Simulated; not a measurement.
# Au3In3Nd3, PBE +U: a self-consistent calculation at fixed positions

Program: an electronic-structure code (development build), plane waves with its own PAW datasets. The cell is strained, with displaced atoms. It was generated, and needn't be a real material.

## Input

Lengths are in Å, energies in eV and positions fractional. Keys for the starting density, mixing and convergence are left out.

```yaml
crystal:
  lattice:
    - [3.725402, 6.279206, 0.15596]
    - [-4.130436, 6.513052, 0.29307]
    - [-0.073253, 0.138507, 4.023723]
  atoms:
    - { symbol: Au, position: [0.011918, 0.993008, 0.498272] }
    - { symbol: Au, position: [0.336102, 0.33268, 0.995026] }
    - { symbol: Au, position: [0.671479, 0.656809, 0.992739] }
    - { symbol: In, position: [0.255897, 0.750946, 0.987406] }
    - { symbol: In, position: [0.738992, 0.006872, 0.024308] }
    - { symbol: In, position: [0.014745, 0.242883, 0.005013] }
    - { symbol: Nd, position: [0.581279, 0.41355, 0.495665], spin: 3.0 }
    - { symbol: Nd, position: [0.419758, 0.997896, 0.499149], spin: -3.0 }
    - { symbol: Nd, position: [0.012984, 0.581466, 0.489243], spin: 3.0 }
kpoints:
  mp_grid: { grid: [3, 3, 5], shift: [0.0, 0.5, 0.0] }
magnetization:
  spin_polarized: true
scf:
  occupations: { method: fermi_dirac }
hamiltonian:
  pseudopotentials: { kind: paw }
  xc: pbe
  hubbard:
    projectors: all-electron-ortho-atomic
    sites: [{ species: Nd, l: f, u_eff: 3.2 }]
basis:
  ecutwfc: 420
```

## Result

- Free energy: -78238.1527 eV per cell, -8693.1281 eV per atom (its zero depends on the PAW datasets)
- Energy extrapolated to zero smearing: -78238.0707 eV per cell
- Valence electrons: 138
- k-points at the start of the run: 23
- Spin: collinear
- Total spin moment of the cell: about 3.1 μB

Electrons near each atom are the smooth valence density's integral over a sphere (radii in Å: Au 1.40, In 1.40, Nd 1.40). The spheres may overlap, only waves up to 11 Å⁻¹ are summed, and the values aren't ionic charges. The spin moments are the program's own, from other spheres that don't overlap.

| Atom | Electrons | Spin moment, μB |
|---|---|---|
| Au 1 | 18.05 | 0.00 |
| Au 2 | 18.06 | -0.01 |
| Au 3 | 17.99 | -0.01 |
| In 4 | 11.66 | 0.00 |
| In 5 | 11.63 | -0.01 |
| In 6 | 11.64 | 0.00 |
| Nd 7 | 11.56 | 3.07 |
| Nd 8 | 11.58 | -3.10 |
| Nd 9 | 11.55 | 3.10 |

Long-wave Fourier components of the smooth valence density, as its integral over the cell times exp(-iG·r), in electrons:

| h k l | d, Å | Re | Im |
|---|---|---|---|
| 0 1 0 | 6.864 | 2.64 | -0.48 |
| 1 0 0 | 6.509 | 1.54 | -2.82 |
| 1 1 0 | 6.376 | 3.07 | -0.04 |
| 0 0 1 | 4.015 | 15.9 | -0.92 |
| 1 -1 0 | 3.921 | 22.2 | 0.16 |
| 1 2 0 | 3.834 | 22.8 | 3.16 |
| 2 1 0 | 3.647 | 20.7 | -4.55 |
| 0 1 1 | 3.568 | -13.7 | -2.73 |
| 1 1 1 | 3.506 | -11.1 | -0.55 |
| 0 2 0 | 3.432 | 7.93 | -0.56 |
| 1 0 1 | 3.429 | -10.9 | -0.10 |
| 1 0 -1 | 3.405 | -14.4 | 2.11 |
| 0 1 -1 | 3.372 | -11.4 | 0.12 |
| 1 1 -1 | 3.298 | -13.7 | -1.17 |

This state isn't known to be the ground state. An open f shell has many self-consistent states, and a run often ends in a higher one.
